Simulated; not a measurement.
# FeMg7F16, PBE +U: a self-consistent calculation at fixed positions

Program: an electronic-structure code (development build), plane waves with its own PAW datasets. The cell is a crystal's, with a point defect. It was generated, and needn't be a real material.

## Input

Lengths are in Å, energies in eV and positions fractional. Keys for the starting density, mixing and convergence are left out.

```yaml
crystal:
  lattice:
    - [4.6586093, 4.6586093, 0.0]
    - [-4.6586093, 4.6586093, 0.0]
    - [0.0, 0.0, 6.14936427]
  atoms:
    - { symbol: Fe, position: [0.0, 0.0, 0.0], spin: 4.0 }
    - { symbol: Mg, position: [0.0, 0.0, 0.5] }
    - { symbol: Mg, position: [0.5, 0.5, 0.0] }
    - { symbol: Mg, position: [0.5, 0.5, 0.5] }
    - { symbol: Mg, position: [0.5, 0.0, 0.25] }
    - { symbol: Mg, position: [0.5, 0.0, 0.75] }
    - { symbol: Mg, position: [0.0, 0.5, 0.25] }
    - { symbol: Mg, position: [0.0, 0.5, 0.75] }
    - { symbol: F, position: [0.304, 0.0, 0.0] }
    - { symbol: F, position: [0.304, 0.0, 0.5] }
    - { symbol: F, position: [0.804, 0.5, 0.0] }
    - { symbol: F, position: [0.804, 0.5, 0.5] }
    - { symbol: F, position: [0.696, 0.0, 0.0] }
    - { symbol: F, position: [0.696, 0.0, 0.5] }
    - { symbol: F, position: [0.196, 0.5, 0.0] }
    - { symbol: F, position: [0.196, 0.5, 0.5] }
    - { symbol: F, position: [0.5, 0.696, 0.25] }
    - { symbol: F, position: [0.5, 0.696, 0.75] }
    - { symbol: F, position: [0.0, 0.196, 0.25] }
    - { symbol: F, position: [0.0, 0.196, 0.75] }
    - { symbol: F, position: [0.5, 0.304, 0.25] }
    - { symbol: F, position: [0.5, 0.304, 0.75] }
    - { symbol: F, position: [0.0, 0.804, 0.25] }
    - { symbol: F, position: [0.0, 0.804, 0.75] }
kpoints:
  mp_grid: { grid: [3, 3, 3], shift: [0.5, 0.5, 0.5] }
magnetization:
  spin_polarized: true
scf:
  occupations: { method: fermi_dirac, width: 0.0395 }
hamiltonian:
  pseudopotentials: { kind: paw }
  xc: pbe
  hubbard:
    projectors: all-electron-ortho-atomic
    sites: [{ species: Fe, l: d, u_eff: 6.87 }]
basis:
  ecutwfc: 420
```

## Result

- Free energy: -30915.0044 eV per cell, -1288.1252 eV per atom (its zero depends on the PAW datasets)
- Energy extrapolated to zero smearing: -30915.0044 eV per cell
- Valence electrons: 198
- k-points at the start of the run: 8
- Spin: collinear
- Total spin moment of the cell: about 4.0 μB

Electrons near each atom are the smooth valence density's integral over a sphere (radii in Å: Fe 1.40, Mg 1.40, F 0.96). The spheres may overlap, only waves up to 11 Å⁻¹ are summed, and the values aren't ionic charges. The spin moments are the program's own, from other spheres that don't overlap.

| Atom | Electrons | Spin moment, μB |
|---|---|---|
| Fe 1 | 15.72 | 3.44 |
| Mg 2 | 9.78 | 0.00 |
| Mg 3 | 9.78 | 0.00 |
| Mg 4 | 9.78 | 0.00 |
| Mg 5 | 9.78 | 0.00 |
| Mg 6 | 9.78 | 0.00 |
| Mg 7 | 9.78 | 0.00 |
| Mg 8 | 9.78 | 0.00 |
| F 9 | 6.79 | 0.03 |
| F 10 | 6.78 | 0.00 |
| F 11 | 6.78 | 0.00 |
| F 12 | 6.78 | 0.00 |
| F 13 | 6.79 | 0.03 |
| F 14 | 6.78 | 0.00 |
| F 15 | 6.78 | 0.00 |
| F 16 | 6.78 | 0.00 |
| F 17 | 6.78 | 0.00 |
| F 18 | 6.78 | 0.00 |
| F 19 | 6.78 | 0.02 |
| F 20 | 6.78 | 0.02 |
| F 21 | 6.78 | 0.00 |
| F 22 | 6.78 | 0.00 |
| F 23 | 6.78 | 0.02 |
| F 24 | 6.78 | 0.02 |

Eigenvalues of the Hubbard occupation matrices (spin up; spin down):

- Fe 1 3d: 1.00 1.00 1.00 1.00 1.00; 0.02 0.03 0.07 0.08 0.99

Long-wave Fourier components of the smooth valence density, as its integral over the cell times exp(-iG·r), in electrons:

| h k l | d, Å | Re | Im |
|---|---|---|---|
| 0 1 0 | 6.588 | 5.55 | 0.00 |
| 1 0 0 | 6.588 | 5.62 | 0.00 |
| 0 0 1 | 6.149 | 5.51 | 0.00 |
| 1 1 0 | 4.659 | 5.20 | 0.00 |
| 1 -1 0 | 4.659 | 5.20 | 0.00 |
| 0 1 1 | 4.495 | 5.09 | 0.00 |
| 0 1 -1 | 4.495 | 5.09 | 0.00 |
| 1 0 1 | 4.495 | 5.16 | 0.00 |
| 1 0 -1 | 4.495 | 5.16 | 0.00 |
| 1 1 1 | 3.713 | 4.77 | 0.00 |
| 1 1 -1 | 3.713 | 4.77 | 0.00 |
| 1 -1 1 | 3.713 | 4.77 | 0.00 |
| 1 -1 -1 | 3.713 | 4.77 | 0.00 |
| 0 2 0 | 3.294 | 73.2 | 0.00 |

This state isn't known to be the ground state.
